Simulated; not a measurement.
# FeO3Pb, r2SCAN: a self-consistent calculation at fixed positions

Program: an electronic-structure code (development build), plane waves with its own PAW datasets. The cell is a known structure type with other elements put in, at an estimated volume. It was generated, and needn't be a real material.

## Input

Lengths are in Å, energies in eV and positions fractional. Keys for the starting density, mixing and convergence are left out.

```yaml
crystal:
  lattice:
    - [3.7987488, 0.0, 0.0]
    - [0.0, 3.7987488, 0.0]
    - [0.0, 0.0, 3.7987488]
  atoms:
    - { symbol: Fe, position: [0.0, 0.0, 0.0], spin: 4.0 }
    - { symbol: O, position: [0.5, 0.0, 0.0] }
    - { symbol: O, position: [0.0, 0.5, 0.0] }
    - { symbol: O, position: [0.0, 0.0, 0.5] }
    - { symbol: Pb, position: [0.5, 0.5, 0.5] }
kpoints:
  mp_grid: { grid: [5, 5, 5], shift: [0.5, 0.5, 0.5] }
magnetization:
  spin_polarized: true
scf:
  occupations: { method: gaussian, width: 0.0195 }
hamiltonian:
  pseudopotentials: { kind: paw }
  xc: r2scan
basis:
  ecutwfc: 500
```

## Result

- Free energy: -18111.2887 eV per cell, -3622.2577 eV per atom (its zero depends on the PAW datasets)
- Energy extrapolated to zero smearing: -18111.2883 eV per cell
- Valence electrons: 48
- k-points at the start of the run: 63 (the crystal's symmetry wasn't imposed)
- Spin: collinear
- Total spin moment of the cell: about 4.0 μB

Electrons near each atom are the smooth valence density's integral over a sphere (radii in Å: Fe 1.40, O 0.95, Pb 1.40). The spheres may overlap, only waves up to 11 Å⁻¹ are summed, and the values aren't ionic charges. The spin moments are the program's own, from other spheres that don't overlap.

| Atom | Electrons | Spin moment, μB |
|---|---|---|
| Fe 1 | 16.81 | 3.16 |
| O 2 | 5.73 | 0.16 |
| O 3 | 5.73 | 0.16 |
| O 4 | 5.73 | 0.16 |
| Pb 5 | 11.84 | 0.02 |

Long-wave Fourier components of the smooth valence density, as its integral over the cell times exp(-iG·r), in electrons:

| h k l | d, Å | Re | Im |
|---|---|---|---|
| 0 0 1 | 3.799 | 8.38 | 0.00 |
| 0 1 0 | 3.799 | 8.39 | 0.00 |
| 1 0 0 | 3.799 | 8.38 | 0.00 |
| 0 1 1 | 2.686 | 12.9 | 0.00 |
| 0 1 -1 | 2.686 | 12.9 | 0.00 |
| 1 0 1 | 2.686 | 12.9 | 0.00 |
| 1 0 -1 | 2.686 | 12.9 | 0.00 |
| 1 1 0 | 2.686 | 12.9 | 0.00 |
| 1 -1 0 | 2.686 | 12.9 | 0.00 |
| 1 1 1 | 2.193 | -6.27 | 0.00 |
| 1 1 -1 | 2.193 | -6.27 | 0.00 |
| 1 -1 1 | 2.193 | -6.27 | 0.00 |
| 1 -1 -1 | 2.193 | -6.27 | 0.00 |
| 0 0 2 | 1.899 | 20.3 | 0.00 |

This state isn't known to be the ground state.
